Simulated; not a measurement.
# Sr4F8, PBE: a self-consistent calculation at fixed positions

Program: an electronic-structure code (development build), plane waves with its own PAW datasets. The cell is strained, with displaced atoms. It was generated, and needn't be a real material. It carries a charge of -1 e.

## Input

Lengths are in Å, energies in eV and positions fractional. Keys for the starting density, mixing and convergence are left out.

```yaml
crystal:
  lattice:
    - [-5.720052, 0.105238, 0.046714]
    - [-0.046714, 0.219704, 5.615657]
    - [2.778145, 5.626666, -2.611481]
  atoms:
    - { symbol: Sr, position: [0.951051, 0.987425, 0.99733] }
    - { symbol: Sr, position: [0.520439, 0.462563, 0.025425] }
    - { symbol: Sr, position: [0.75109, 0.227404, 0.484934] }
    - { symbol: Sr, position: [0.256905, 0.826166, 0.541312] }
    - { symbol: F, position: [0.904362, 0.356134, 0.226839] }
    - { symbol: F, position: [0.39289, 0.818318, 0.232028] }
    - { symbol: F, position: [0.658604, 0.699799, 0.78272] }
    - { symbol: F, position: [0.138228, 0.162187, 0.747825] }
    - { symbol: F, position: [0.666276, 0.160058, 0.730075] }
    - { symbol: F, position: [0.149594, 0.612878, 0.745162] }
    - { symbol: F, position: [0.824544, 0.898395, 0.271489] }
    - { symbol: F, position: [0.403488, 0.393759, 0.277553] }
kpoints:
  mp_grid: { grid: [4, 4, 3], shift: [0.5, 0.0, 0.0] }
magnetization:
  spin_polarized: false
scf:
  occupations: { method: fermi_dirac }
  lower_state_search: "off"
hamiltonian:
  pseudopotentials: { kind: paw }
  xc: pbe
total_charge: -1
basis:
  ecutwfc: 420
```

## Result

- Free energy: -20653.7302 eV per cell, -1721.1442 eV per atom (its zero depends on the PAW datasets)
- Energy extrapolated to zero smearing: -20653.6776 eV per cell
- Valence electrons: 97
- k-points at the start of the run: 24
- Spin: not polarised

Electrons near each atom are the smooth valence density's integral over a sphere (radii in Å: Sr 1.40, F 0.96). The spheres may overlap, only waves up to 11 Å⁻¹ are summed, and the values aren't ionic charges.

| Atom | Electrons |
|---|---|
| Sr 1 | 8.41 |
| Sr 2 | 8.27 |
| Sr 3 | 8.48 |
| Sr 4 | 8.19 |
| F 5 | 6.77 |
| F 6 | 6.74 |
| F 7 | 6.79 |
| F 8 | 6.78 |
| F 9 | 6.80 |
| F 10 | 6.72 |
| F 11 | 6.80 |
| F 12 | 6.75 |

Long-wave Fourier components of the smooth valence density, as the integral over the cell of the density times exp(-iG·r), in electrons:

| h k l | d, Å | Re | Im |
|---|---|---|---|
| 0 0 1 | 5.773 | 0.21 | 0.20 |
| 0 1 0 | 5.199 | 3.35 | -1.87 |
| 1 0 0 | 5.197 | -1.59 | 5.70 |
| 1 0 -1 | 5.052 | -3.43 | -1.27 |
| 0 1 -1 | 4.896 | -3.37 | -1.16 |
| 1 1 -1 | 4.031 | -0.43 | 4.35 |
| 1 -1 0 | 3.973 | 0.11 | 8.77 |
| 1 1 0 | 3.437 | 20.0 | 1.41 |
| 1 -1 -1 | 3.319 | 15.5 | 2.97 |
| 0 1 1 | 3.292 | -4.15 | 4.10 |
| 1 0 1 | 3.247 | 2.91 | 6.44 |
| 1 -1 1 | 3.229 | 21.0 | -0.66 |
| 1 1 -2 | 3.187 | 22.9 | 4.66 |
| 1 0 -2 | 3.141 | 4.61 | 1.36 |

This state isn't known to be the ground state.
